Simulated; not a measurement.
# As2Te2I2, r2SCAN: a self-consistent calculation at fixed positions

Program: an electronic-structure code (development build), plane waves with its own PAW datasets. The cell is a known structure type with other elements put in, at an estimated volume, with no exact symmetry. It was generated, and needn't be a real material.

## Input

Lengths are in Å, energies in eV and positions fractional. Keys for the starting density, mixing and convergence are left out.

```yaml
crystal:
  lattice:
    - [7.76818287, 0.01205623, 0.01738813]
    - [0.43836125, 6.12349907, 4.04776887]
    - [-1.20159132, -1.04371179, 4.04299191]
  atoms:
    - { symbol: As, position: [0.720221, 0.504823, 0.629252] }
    - { symbol: As, position: [0.241179, 0.479222, 0.371449] }
    - { symbol: Te, position: [0.134944, 0.250233, 0.984924] }
    - { symbol: Te, position: [0.921084, 0.73466, 0.136288] }
    - { symbol: I, position: [0.649313, 0.222769, 0.219681] }
    - { symbol: I, position: [0.31159, 0.780805, 0.783208] }
kpoints:
  mp_grid: { grid: [3, 3, 5], shift: [0.5, 0.5, 0.5] }
magnetization:
  spin_polarized: false
scf:
  occupations: { method: fermi_dirac, width: 0.0107 }
  lower_state_search: "off"
hamiltonian:
  pseudopotentials: { kind: paw }
  xc: r2scan
basis:
  ecutwfc: 500
```

## Result

- Free energy: -38773.8414 eV per cell, -6462.3069 eV per atom (its zero depends on the PAW datasets)
- Energy extrapolated to zero smearing: -38773.8414 eV per cell
- Valence electrons: 96
- k-points at the start of the run: 23
- Spin: not polarised

Electrons near each atom are the smooth valence density's integral over a sphere (radii in Å: As 1.40, Te 1.40, I 1.40). The spheres may overlap, only waves up to 11 Å⁻¹ are summed, and the values aren't ionic charges.

| Atom | Electrons |
|---|---|
| As 1 | 13.43 |
| As 2 | 13.67 |
| Te 3 | 13.91 |
| Te 4 | 13.89 |
| I 5 | 15.00 |
| I 6 | 15.02 |

Long-wave Fourier components of the smooth valence density, as its integral over the cell times exp(-iG·r), in electrons:

| h k l | d, Å | Re | Im |
|---|---|---|---|
| 1 0 0 | 7.378 | 5.46 | -6.02 |
| 0 1 0 | 6.939 | -23.0 | -1.43 |
| 1 1 0 | 5.501 | 4.10 | 4.60 |
| 1 -1 0 | 4.701 | -7.49 | -6.34 |
| 0 1 1 | 4.046 | 0.45 | -1.97 |
| 1 0 -1 | 4.037 | 3.40 | 1.00 |
| 0 0 1 | 3.950 | 7.82 | -7.50 |
| 1 -1 -1 | 3.939 | 4.37 | 2.22 |
| 2 0 0 | 3.689 | -28.8 | -9.86 |
| 2 1 0 | 3.491 | -19.6 | 7.48 |
| 0 2 0 | 3.469 | -20.6 | 0.67 |
| 1 2 0 | 3.347 | 4.33 | 3.25 |
| 1 1 1 | 3.253 | 27.5 | 6.53 |
| 2 0 -1 | 3.238 | 22.3 | 6.76 |

This state isn't known to be the ground state.
